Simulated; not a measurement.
# Co5Th, PBE: a self-consistent calculation at fixed positions

Program: an electronic-structure code (development build), plane waves with its own PAW datasets. The cell matches entry 1524305 of the Crystallography Open Database, at 0.985 times its volume per atom.

## Input

Lengths are in Å, energies in eV and positions fractional. Keys for the starting density, mixing and convergence are left out.

```yaml
crystal:
  lattice:
    - [4.97439768, 0.0, 0.0]
    - [-2.48719884, 4.30795377, 0.0]
    - [0.0, 0.0, 3.98180683]
  atoms:
    - { symbol: Co, position: [0.5, 0.0, 0.5], spin: 3, spin_axis: [0.30015, -0.77536, 0.55564] }
    - { symbol: Co, position: [0.5, 0.5, 0.5], spin: 3, spin_axis: [0.43066, -0.4639, -0.77416] }
    - { symbol: Co, position: [0.0, 0.5, 0.5], spin: 3, spin_axis: [-0.18314, 0.08534, -0.97938] }
    - { symbol: Co, position: [0.3333, 0.6667, 0.0], spin: 3, spin_axis: [0.86627, -0.49309, -0.08022] }
    - { symbol: Co, position: [0.6666, 0.3333, 0.0], spin: 3, spin_axis: [-0.6242, -0.47915, -0.61709] }
    - { symbol: Th, position: [0.0, 0.0, 0.0] }
kpoints:
  mp_grid: { grid: [4, 4, 5], shift: [0.0, 0.0, 0.5] }
magnetization:
  noncollinear: true
  spin_orbit: false
scf:
  occupations: { method: fermi_dirac, width: 0.0161 }
hamiltonian:
  pseudopotentials: { kind: paw }
  xc: pbe
basis:
  ecutwfc: 420
```

## Result

- Free energy: -38865.2630 eV per cell, -6477.5438 eV per atom (its zero depends on the PAW datasets)
- Energy extrapolated to zero smearing: -38865.2589 eV per cell
- Valence electrons: 97
- k-points at the start of the run: 48
- Spin: spinor wavefunctions
- Total spin moment of the cell: about (1.7, -4.8, -4.0) μB

Electrons near each atom are the smooth valence density's integral over a sphere (radii in Å: Co 1.39, Th 1.40). The spheres may overlap, only waves up to 11 Å⁻¹ are summed, and the values aren't ionic charges. The spin moments are the program's own, under a smooth weight round each atom that overlaps its neighbours', so an atom can show some of a neighbour's spin and they needn't add up to the total.

| Atom | Electrons | Spin moment (x, y, z), μB |
|---|---|---|
| Co 1 | 16.94 | 0.38, -1.06, -0.89 |
| Co 2 | 16.94 | 0.38, -1.06, -0.89 |
| Co 3 | 16.94 | 0.38, -1.06, -0.89 |
| Co 4 | 16.96 | 0.34, -0.97, -0.81 |
| Co 5 | 16.96 | 0.34, -0.97, -0.81 |
| Th 6 | 8.69 | -0.05, 0.13, 0.11 |

Long-wave Fourier components of the smooth valence density, as its integral over the cell times exp(-iG·r), in electrons:

| h k l | d, Å | Re | Im |
|---|---|---|---|
| 1 0 0 | 4.308 | -22.4 | 0.00 |
| 1 -1 0 | 4.308 | -22.4 | 0.00 |
| 0 1 0 | 4.308 | -22.4 | 0.00 |
| 0 0 1 | 3.982 | -8.02 | 0.00 |
| 1 0 1 | 2.924 | 3.62 | 0.00 |
| 1 0 -1 | 2.924 | 3.62 | 0.00 |
| 1 -1 1 | 2.924 | 3.62 | 0.00 |
| 1 -1 -1 | 2.924 | 3.62 | 0.00 |
| 0 1 1 | 2.924 | 3.63 | 0.00 |
| 0 1 -1 | 2.924 | 3.63 | 0.00 |
| 2 -1 0 | 2.487 | 13.6 | 0.01 |
| 1 1 0 | 2.487 | 13.6 | 0.01 |
| 1 -2 0 | 2.487 | 13.6 | 0.01 |
| 2 0 0 | 2.154 | 21.7 | -0.01 |

This state isn't known to be the ground state.
